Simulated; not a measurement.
# K2OsBr6, r2SCAN: a self-consistent calculation at fixed positions

Program: an electronic-structure code (development build), plane waves with its own PAW datasets. The cell is a slab in vacuum. It was generated, and needn't be a real material.

## Input

Lengths are in Å, energies in eV and positions fractional. Keys for the starting density, mixing and convergence are left out.

```yaml
crystal:
  lattice:
    - [7.350424, 0.0, 0.0]
    - [-3.832055, -6.375085, 0.0]
    - [0.0, 0.0, 21.26546153]
  atoms:
    - { symbol: K, position: [0.661539, 0.398994, 0.45931312], spin: 0.0 }
    - { symbol: K, position: [0.993469, 0.106314, 0.58988599], spin: 0.0 }
    - { symbol: Os, position: [0.971723, 0.03429, 0.39970917], spin: 2.0 }
    - { symbol: Br, position: [0.165879, 0.894285, 0.45917834], spin: 0.0 }
    - { symbol: Br, position: [0.140643, 0.350304, 0.45607704], spin: 0.0 }
    - { symbol: Br, position: [0.465356, 0.612237, 0.60029083], spin: 0.0 }
    - { symbol: Br, position: [0.45403, 0.072404, 0.59584239], spin: 0.0 }
    - { symbol: Br, position: [0.006124, 0.605475, 0.58887847], spin: 0.0 }
    - { symbol: Br, position: [0.632151, 0.907289, 0.46028261], spin: 0.0 }
kpoints:
  mp_grid: { grid: [3, 3, 1], shift: [0.5, 0.0, 0.0] }
magnetization:
  spin_polarized: true
scf:
  occupations: { method: fermi_dirac, width: 0.0685 }
hamiltonian:
  pseudopotentials: { kind: paw }
  xc: r2scan
efield:
  axis: 3
  dipole_correction: true
basis:
  ecutwfc: 500
```

## Result

- Free energy: -31242.0811 eV per cell, -3471.3423 eV per atom (its zero depends on the PAW datasets)
- Energy extrapolated to zero smearing: -31242.0526 eV per cell
- Valence electrons: 76
- k-points at the start of the run: 5
- Spin: collinear
- Total spin moment of the cell: about 2.0 μB

Electrons near each atom are the smooth valence density's integral over a sphere (radii in Å: K 1.40, Os 1.40, Br 1.40). The spheres may overlap, only waves up to 11 Å⁻¹ are summed, and the values aren't ionic charges. The spin moments are the program's own, from other spheres that don't overlap.

| Atom | Electrons | Spin moment, μB |
|---|---|---|
| K 1 | 7.78 | 0.00 |
| K 2 | 7.78 | 0.00 |
| Os 3 | 14.50 | 2.00 |
| Br 4 | 6.06 | 0.13 |
| Br 5 | 6.18 | 0.07 |
| Br 6 | 5.90 | -0.47 |
| Br 7 | 5.92 | -0.42 |
| Br 8 | 5.91 | -0.44 |
| Br 9 | 6.06 | 0.12 |

Long-wave Fourier components of the smooth valence density, as its integral over the cell times exp(-iG·r), in electrons:

| h k l | d, Å | Re | Im |
|---|---|---|---|
| 0 0 1 | 21.265 | -65.8 | -0.37 |
| 0 0 2 | 10.633 | 39.8 | 2.27 |
| 0 0 3 | 7.088 | -9.04 | -6.13 |
| 1 -1 0 | 6.435 | 12.1 | 5.59 |
| 0 1 0 | 6.375 | 15.5 | -5.12 |
| 1 0 0 | 6.300 | 14.2 | 0.71 |
| 1 -1 1 | 6.160 | -8.00 | -11.2 |
| 1 -1 -1 | 6.160 | -11.0 | 2.97 |
| 0 1 1 | 6.107 | -15.1 | -2.25 |
| 0 1 -1 | 6.107 | -9.94 | 11.4 |
| 1 0 1 | 6.040 | -8.47 | -8.02 |
| 1 0 -1 | 6.040 | -14.7 | 6.34 |
| 1 -1 2 | 5.505 | 0.95 | 11.3 |
| 1 -1 -2 | 5.505 | 5.14 | -10.5 |

This state isn't known to be the ground state.
